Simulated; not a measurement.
# Pd2B2, PBE: a self-consistent calculation at fixed positions

Program: an electronic-structure code (development build), plane waves with its own PAW datasets. The cell is a known structure type with other elements put in, then strained and with its atoms displaced. It was generated, and needn't be a real material.

## Input

Lengths are in Å, energies in eV and positions fractional. Keys for the starting density, mixing and convergence are left out.

```yaml
crystal:
  lattice:
    - [1.698602, 2.98104, -0.010411]
    - [-1.588332, 2.917375, 0.00671]
    - [-0.020691, -0.002582, 3.972244]
  atoms:
    - { symbol: Pd, position: [0.339533, 0.311789, 0.28215] }
    - { symbol: Pd, position: [0.687986, 0.628211, 0.760052] }
    - { symbol: B, position: [0.007557, 0.011166, 0.988382] }
    - { symbol: B, position: [0.974577, 0.002949, 0.503406] }
kpoints:
  mp_grid: { grid: [6, 6, 5], shift: [0.5, 0.5, 0.5] }
magnetization:
  spin_polarized: false
scf:
  occupations: { method: fermi_dirac }
  lower_state_search: "off"
hamiltonian:
  pseudopotentials: { kind: paw }
  xc: pbe
basis:
  ecutwfc: 420
```

## Result

- Free energy: -14256.0737 eV per cell, -3564.0184 eV per atom (its zero depends on the PAW datasets)
- Energy extrapolated to zero smearing: -14256.0497 eV per cell
- Valence electrons: 42
- k-points at the start of the run: 90
- Spin: not polarised

Electrons near each atom are the smooth valence density's integral over a sphere (radii in Å: Pd 1.40, B 1.15). The spheres may overlap, only waves up to 11 Å⁻¹ are summed, and the values aren't ionic charges.

| Atom | Electrons |
|---|---|
| Pd 1 | 17.97 |
| Pd 2 | 18.09 |
| B 3 | 3.28 |
| B 4 | 3.38 |

Long-wave Fourier components of the smooth valence density, as its integral over the cell times exp(-iG·r), in electrons:

| h k l | d, Å | Re | Im |
|---|---|---|---|
| 0 0 1 | 3.972 | -1.91 | 0.43 |
| 1 1 0 | 2.948 | -8.61 | -1.14 |
| 1 0 0 | 2.917 | -7.75 | 1.06 |
| 0 1 0 | 2.824 | -9.38 | -2.41 |
| 1 1 -1 | 2.368 | -15.0 | -3.92 |
| 1 1 1 | 2.366 | 16.6 | -0.65 |
| 1 0 -1 | 2.362 | 16.9 | 0.49 |
| 1 0 1 | 2.340 | -15.2 | 3.32 |
| 0 1 1 | 2.311 | -14.3 | -0.78 |
| 0 1 -1 | 2.293 | 14.7 | 4.80 |
| 0 0 2 | 1.986 | -13.1 | 3.88 |
| 2 1 0 | 1.715 | 11.8 | 0.21 |
| 1 2 0 | 1.659 | 10.5 | 3.00 |
| 1 0 -2 | 1.649 | 3.65 | 0.62 |

This state isn't known to be the ground state.
